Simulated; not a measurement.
# Ba2Zn2S2F2, r2SCAN0: a self-consistent calculation at fixed positions

Program: an electronic-structure code (development build), plane waves with its own PAW datasets. The cell is a known structure type with other elements put in, at an estimated volume. It was generated, and needn't be a real material.

## Input

Lengths are in Å, energies in eV and positions fractional. Keys for the starting density, mixing and convergence are left out.

```yaml
crystal:
  lattice:
    - [4.0128, 0.0, 0.0]
    - [2.0064, -6.509621, 0.0]
    - [0.0, 0.0, -6.196094]
  atoms:
    - { symbol: Ba, position: [0.39205, 0.2159, 0.75] }
    - { symbol: Ba, position: [0.60795, 0.7841, 0.25] }
    - { symbol: Zn, position: [0.09778, 0.80444, 0.75] }
    - { symbol: Zn, position: [0.90222, 0.19556, 0.25] }
    - { symbol: S, position: [0.69394, 0.61212, 0.75] }
    - { symbol: S, position: [0.30606, 0.38788, 0.25] }
    - { symbol: F, position: [0.0, 0.0, 0.0] }
    - { symbol: F, position: [0.0, 0.0, 0.5] }
kpoints:
  mp_grid: { grid: [3, 2, 2], shift: [0, 0, 0] }
magnetization:
  spin_polarized: false
scf:
  occupations: { method: fermi_dirac }
hamiltonian:
  pseudopotentials: { kind: paw }
  xc: r2scan0
basis:
  ecutwfc: 500
```

## Result

The hybrid ran on the mesh above. Its free energy and density were then corrected to a 5×3×3 mesh, by adding the change that an r2SCAN run showed between the two meshes.

- Free energy: -22015.2731 eV per cell, -2751.9091 eV per atom (its zero depends on the PAW datasets)
- Valence electrons: 70
- k-points at the start of the run: 8
- Spin: not polarised

Electrons near each atom are the smooth valence density's integral over a sphere (radii in Å: Ba 1.40, Zn 1.40, S 1.32, F 0.96). The spheres may overlap, only waves up to 11 Å⁻¹ are summed, and the values aren't ionic charges.

| Atom | Electrons |
|---|---|
| Ba 1 | 7.38 |
| Ba 2 | 7.38 |
| Zn 3 | 11.52 |
| Zn 4 | 11.52 |
| S 5 | 5.39 |
| S 6 | 5.39 |
| F 7 | 6.78 |
| F 8 | 6.78 |

Long-wave Fourier components of the smooth valence density, as its integral over the cell times exp(-iG·r), in electrons:

| h k l | d, Å | Re | Im |
|---|---|---|---|
| 0 1 0 | 6.510 | 15.9 | 0.00 |
| 0 1 1 | 4.488 | -13.0 | 0.00 |
| 0 1 -1 | 4.488 | 13.0 | 0.00 |
| 1 0 0 | 3.835 | 17.3 | 0.00 |
| 1 1 0 | 3.835 | 17.3 | 0.00 |
| 1 0 1 | 3.261 | 9.26 | 0.00 |
| 1 0 -1 | 3.261 | -9.26 | 0.00 |
| 1 1 1 | 3.261 | -9.28 | 0.00 |
| 1 1 -1 | 3.261 | 9.28 | 0.00 |
| 0 2 0 | 3.255 | -8.45 | 0.00 |
| 0 0 2 | 3.098 | -18.9 | 0.00 |
| 1 2 0 | 2.946 | 13.8 | 0.00 |
| 1 -1 0 | 2.946 | 13.9 | 0.00 |
| 0 2 1 | 2.881 | -2.93 | 0.00 |

This state isn't known to be the ground state.
